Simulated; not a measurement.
# F4Pt3, a composed functional: a self-consistent calculation at fixed positions

Program: an electronic-structure code (development build), plane waves with its own PAW datasets. The cell is a slab in vacuum. It was generated, and needn't be a real material.

## Input

Lengths are in Å, energies in eV and positions fractional. Keys for the starting density, mixing and convergence are left out.

```yaml
crystal:
  lattice:
    - [5.799382, 0.0, 0.0]
    - [-1.858429, 5.428584, 0.0]
    - [0.0, 0.0, 12.517808]
  atoms:
    - { symbol: F, position: [0.157935, 0.118193, 0.090181] }
    - { symbol: F, position: [0.853165, 0.351034, 0.275554] }
    - { symbol: F, position: [0.387311, 0.96584, 0.314715] }
    - { symbol: F, position: [0.681277, 0.685852, 0.082723] }
    - { symbol: Pt, position: [0.085802, 0.645379, 0.101251] }
    - { symbol: Pt, position: [0.887589, 0.886159, 0.294341] }
    - { symbol: Pt, position: [0.614663, 0.125918, 0.078545] }
kpoints:
  mp_grid: { grid: [4, 4, 1], shift: [0.0, 0.0, 0.0] }
magnetization:
  spin_polarized: false
scf:
  occupations: { method: fermi_dirac, width: 0.0104 }
  lower_state_search: "off"
hamiltonian:
  pseudopotentials: { kind: paw }
  xc: { exchange: r2scan, correlation: pbe }
basis:
  ecutwfc: 500
```

## Result

- Free energy: -40823.0574 eV per cell, -5831.8653 eV per atom (its zero depends on the PAW datasets)
- Energy extrapolated to zero smearing: -40823.0516 eV per cell
- Valence electrons: 82
- k-points at the start of the run: 10
- Spin: not polarised

Electrons near each atom are the smooth valence density's integral over a sphere (radii in Å: F 0.96, Pt 1.40). The spheres may overlap, only waves up to 11 Å⁻¹ are summed, and the values aren't ionic charges.

| Atom | Electrons |
|---|---|
| F 1 | 6.56 |
| F 2 | 6.54 |
| F 3 | 6.53 |
| F 4 | 6.56 |
| Pt 5 | 16.25 |
| Pt 6 | 16.18 |
| Pt 7 | 16.26 |

Long-wave Fourier components of the smooth valence density, as its integral over the cell times exp(-iG·r), in electrons:

| h k l | d, Å | Re | Im |
|---|---|---|---|
| 0 0 1 | 12.518 | 32.4 | -55.7 |
| 0 0 2 | 6.259 | -4.86 | -24.7 |
| 1 0 0 | 5.487 | 12.8 | 13.3 |
| 0 1 0 | 5.429 | 17.5 | 8.66 |
| 1 0 1 | 5.025 | 9.84 | -11.5 |
| 1 0 -1 | 5.025 | -11.0 | 14.1 |
| 0 1 1 | 4.980 | 6.61 | -14.2 |
| 0 1 -1 | 4.980 | -8.93 | 12.8 |
| 1 -1 0 | 4.693 | -12.8 | -10.9 |
| 1 -1 1 | 4.394 | -19.4 | 1.06 |
| 1 -1 -1 | 4.394 | -5.16 | -10.9 |
| 0 0 3 | 4.173 | 14.8 | -21.9 |
| 1 0 2 | 4.126 | -13.2 | -6.14 |
| 1 0 -2 | 4.126 | -8.90 | -5.37 |

This state isn't known to be the ground state.
